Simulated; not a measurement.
# V4O10, PBE: a self-consistent calculation at fixed positions

Program: an electronic-structure code (development build), plane waves with its own PAW datasets. The cell is strained, with displaced atoms. It was generated, and needn't be a real material.

## Input

Lengths are in Å, energies in eV and positions fractional. Keys for the starting density, mixing and convergence are left out.

```yaml
crystal:
  lattice:
    - [7.22742901, -2.661e-05, 1.94e-06]
    - [-1.336e-05, 3.62870308, -8.36e-06]
    - [-0.00768898, -1.469e-05, 6.38477145]
  atoms:
    - { symbol: V, position: [0.10222, 0.25060417, 0.79157629], spin: 2.0 }
    - { symbol: V, position: [0.90129731, 0.71286648, 0.19708334], spin: 2.0 }
    - { symbol: V, position: [0.264711, 0.27584689, 0.25510228], spin: 2.0 }
    - { symbol: V, position: [0.71657288, 0.73756335, 0.73107677], spin: 2.0 }
    - { symbol: O, position: [0.81906106, 0.74397249, 0.45851356] }
    - { symbol: O, position: [0.16569983, 0.22068592, 0.56864407] }
    - { symbol: O, position: [0.97528464, 0.25439386, 0.14411082] }
    - { symbol: O, position: [0.031208, 0.74581758, 0.83185318] }
    - { symbol: O, position: [0.50127609, 0.26765824, 0.32121542] }
    - { symbol: O, position: [0.51605779, 0.76301222, 0.6699138] }
    - { symbol: O, position: [0.31014737, 0.27024109, 0.9496681] }
    - { symbol: O, position: [0.68611403, 0.7527439, 0.02603471] }
    - { symbol: O, position: [0.2149112, 0.73730588, 0.27945036] }
    - { symbol: O, position: [0.8086357, 0.27115895, 0.74045043] }
kpoints:
  mp_grid: { grid: [3, 5, 3], shift: [0.5, 0.0, 0.0] }
magnetization:
  spin_polarized: true
scf:
  occupations: { method: fermi_dirac }
hamiltonian:
  pseudopotentials: { kind: paw }
  xc: pbe
basis:
  ecutwfc: 420
```

## Result

- Free energy: -17328.1840 eV per cell, -1237.7274 eV per atom (its zero depends on the PAW datasets)
- Energy extrapolated to zero smearing: -17328.1828 eV per cell
- Valence electrons: 112
- k-points at the start of the run: 23
- Spin: collinear, with every site's spin moment under 0.01 μB

Electrons near each atom are the smooth valence density's integral over a sphere (radii in Å: V 1.40, O 0.95). The spheres may overlap, only waves up to 11 Å⁻¹ are summed, and the values aren't ionic charges.

| Atom | Electrons |
|---|---|
| V 1 | 14.58 |
| V 2 | 13.16 |
| V 3 | 13.53 |
| V 4 | 14.62 |
| O 5 | 5.64 |
| O 6 | 5.91 |
| O 7 | 5.73 |
| O 8 | 5.71 |
| O 9 | 5.46 |
| O 10 | 5.81 |
| O 11 | 5.61 |
| O 12 | 5.57 |
| O 13 | 5.73 |
| O 14 | 5.69 |

Long-wave Fourier components of the smooth valence density, as its integral over the cell times exp(-iG·r), in electrons:

| h k l | d, Å | Re | Im |
|---|---|---|---|
| 1 0 0 | 7.227 | 19.3 | -0.03 |
| 0 0 1 | 6.385 | 5.07 | 2.39 |
| 1 0 -1 | 4.788 | 19.2 | -1.16 |
| 1 0 1 | 4.782 | -5.16 | 0.06 |
| 0 1 0 | 3.629 | -5.70 | 0.02 |
| 2 0 0 | 3.614 | -13.4 | -3.05 |
| 1 -1 0 | 3.243 | 32.1 | 1.39 |
| 1 1 0 | 3.243 | -34.7 | -3.03 |
| 0 0 2 | 3.192 | -33.4 | -2.07 |
| 0 1 -1 | 3.155 | 0.57 | -5.05 |
| 0 1 1 | 3.155 | -3.76 | 1.51 |
| 2 0 -1 | 3.147 | -16.9 | 1.08 |
| 2 0 1 | 3.143 | 22.5 | 1.86 |
| 1 0 -2 | 2.921 | -19.1 | 4.02 |

This state isn't known to be the ground state.
